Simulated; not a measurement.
# Nb2Sb8, r2SCAN: a self-consistent calculation at fixed positions

Program: an electronic-structure code (development build), plane waves with its own PAW datasets. The cell is a known structure type with other elements put in, at an estimated volume. It was generated, and needn't be a real material.

## Input

Lengths are in Å, energies in eV and positions fractional. Keys for the starting density, mixing and convergence are left out.

```yaml
crystal:
  lattice:
    - [6.292349, 0.0, 0.0]
    - [0.0, 6.292349, 0.0]
    - [0.0, 0.0, 6.576662]
  atoms:
    - { symbol: Nb, position: [0.0, 0.0, 0.235] }
    - { symbol: Nb, position: [0.0, 0.0, 0.735] }
    - { symbol: Sb, position: [0.144, 0.3278, 0.0] }
    - { symbol: Sb, position: [0.6722, 0.144, 0.0] }
    - { symbol: Sb, position: [0.856, 0.6722, 0.0] }
    - { symbol: Sb, position: [0.3278, 0.856, 0.0] }
    - { symbol: Sb, position: [0.856, 0.3278, 0.5] }
    - { symbol: Sb, position: [0.3278, 0.144, 0.5] }
    - { symbol: Sb, position: [0.144, 0.6722, 0.5] }
    - { symbol: Sb, position: [0.6722, 0.856, 0.5] }
kpoints:
  mp_grid: { grid: [3, 3, 3], shift: [0.0, 0.0, 0.0] }
magnetization:
  spin_polarized: false
scf:
  occupations: { method: fermi_dirac }
  lower_state_search: "off"
hamiltonian:
  pseudopotentials: { kind: paw }
  xc: r2scan
basis:
  ecutwfc: 500
```

## Result

- Free energy: -61119.0251 eV per cell, -6111.9025 eV per atom (its zero depends on the PAW datasets)
- Energy extrapolated to zero smearing: -61118.9048 eV per cell
- Valence electrons: 146
- k-points at the start of the run: 6
- Spin: not polarised

Electrons near each atom are the smooth valence density's integral over a sphere (radii in Å: Nb 1.40, Sb 1.40). The spheres may overlap, only waves up to 11 Å⁻¹ are summed, and the values aren't ionic charges.

| Atom | Electrons |
|---|---|
| Nb 1 | 11.62 |
| Nb 2 | 11.62 |
| Sb 3 | 13.16 |
| Sb 4 | 13.16 |
| Sb 5 | 13.16 |
| Sb 6 | 13.16 |
| Sb 7 | 13.16 |
| Sb 8 | 13.16 |
| Sb 9 | 13.16 |
| Sb 10 | 13.16 |

Long-wave Fourier components of the smooth valence density, as its integral over the cell times exp(-iG·r), in electrons:

| h k l | d, Å | Re | Im |
|---|---|---|---|
| 0 1 0 | 6.292 | 29.8 | 0.00 |
| 1 0 0 | 6.292 | 29.8 | 0.00 |
| 1 1 0 | 4.449 | -7.49 | 0.00 |
| 1 -1 0 | 4.449 | -7.49 | 0.00 |
| 0 0 2 | 3.288 | 61.1 | -2.87 |
| 0 2 0 | 3.146 | -15.0 | 0.00 |
| 2 0 0 | 3.146 | -15.0 | 0.00 |
| 0 1 2 | 2.914 | -7.91 | -2.57 |
| 0 1 -2 | 2.914 | -7.91 | 2.57 |
| 1 0 2 | 2.914 | -7.91 | -2.57 |
| 1 0 -2 | 2.914 | -7.91 | 2.57 |
| 1 2 0 | 2.814 | 4.59 | 0.00 |
| 1 -2 0 | 2.814 | 4.59 | 0.00 |
| 2 1 0 | 2.814 | 4.59 | 0.00 |

This state isn't known to be the ground state.
